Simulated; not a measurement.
# Si2BePt2, r2SCAN: a self-consistent calculation at fixed positions

Program: an electronic-structure code (development build), plane waves with its own PAW datasets. The cell is a known structure type with other elements put in, at an estimated volume. It was generated, and needn't be a real material.

## Input

Lengths are in Å, energies in eV and positions fractional. Keys for the starting density, mixing and convergence are left out.

```yaml
crystal:
  lattice:
    - [0.0, 3.881924, 0.0]
    - [3.881924, 0.0, 0.0]
    - [1.940962, 1.940962, -4.44755]
  atoms:
    - { symbol: Si, position: [0.375, 0.375, 0.25] }
    - { symbol: Si, position: [0.625, 0.625, 0.75] }
    - { symbol: Be, position: [0.0, 0.0, 0.0] }
    - { symbol: Pt, position: [0.75, 0.25, 0.5] }
    - { symbol: Pt, position: [0.25, 0.75, 0.5] }
kpoints:
  mp_grid: { grid: [5, 5, 4], shift: [0.5, 0.5, 0.0] }
magnetization:
  spin_polarized: false
scf:
  occupations: { method: gaussian, width: 0.0183 }
  lower_state_search: "off"
hamiltonian:
  pseudopotentials: { kind: paw }
  xc: r2scan
basis:
  ecutwfc: 500
```

## Result

- Free energy: -26443.4087 eV per cell, -5288.6817 eV per atom (its zero depends on the PAW datasets)
- Energy extrapolated to zero smearing: -26443.4083 eV per cell
- Valence electrons: 46
- k-points at the start of the run: 33
- Spin: not polarised

Electrons near each atom are the smooth valence density's integral over a sphere (radii in Å: Si 1.40, Be 1.31, Pt 1.40). The spheres may overlap, only waves up to 11 Å⁻¹ are summed, and the values aren't ionic charges.

| Atom | Electrons |
|---|---|
| Si 1 | 4.82 |
| Si 2 | 4.82 |
| Be 3 | 1.29 |
| Pt 4 | 17.82 |
| Pt 5 | 17.82 |

Long-wave Fourier components of the smooth valence density, as its integral over the cell times exp(-iG·r), in electrons:

| h k l | d, Å | Re | Im |
|---|---|---|---|
| 0 0 1 | 4.448 | -27.1 | 0.00 |
| 0 1 0 | 3.558 | -1.69 | 0.00 |
| 0 1 1 | 3.558 | -1.69 | 0.00 |
| 1 0 0 | 3.558 | -1.69 | 0.00 |
| 1 0 1 | 3.558 | -1.69 | 0.00 |
| 1 1 1 | 2.745 | -18.0 | 0.00 |
| 1 -1 0 | 2.745 | -18.0 | 0.00 |
| 0 1 2 | 2.356 | 0.61 | 0.00 |
| 0 1 -1 | 2.356 | 0.60 | 0.00 |
| 1 0 2 | 2.356 | 0.61 | 0.00 |
| 1 0 -1 | 2.356 | 0.60 | 0.00 |
| 1 1 0 | 2.336 | 16.4 | 0.00 |
| 1 1 2 | 2.336 | 16.4 | 0.00 |
| 1 -1 1 | 2.336 | 16.4 | 0.00 |

This state isn't known to be the ground state.
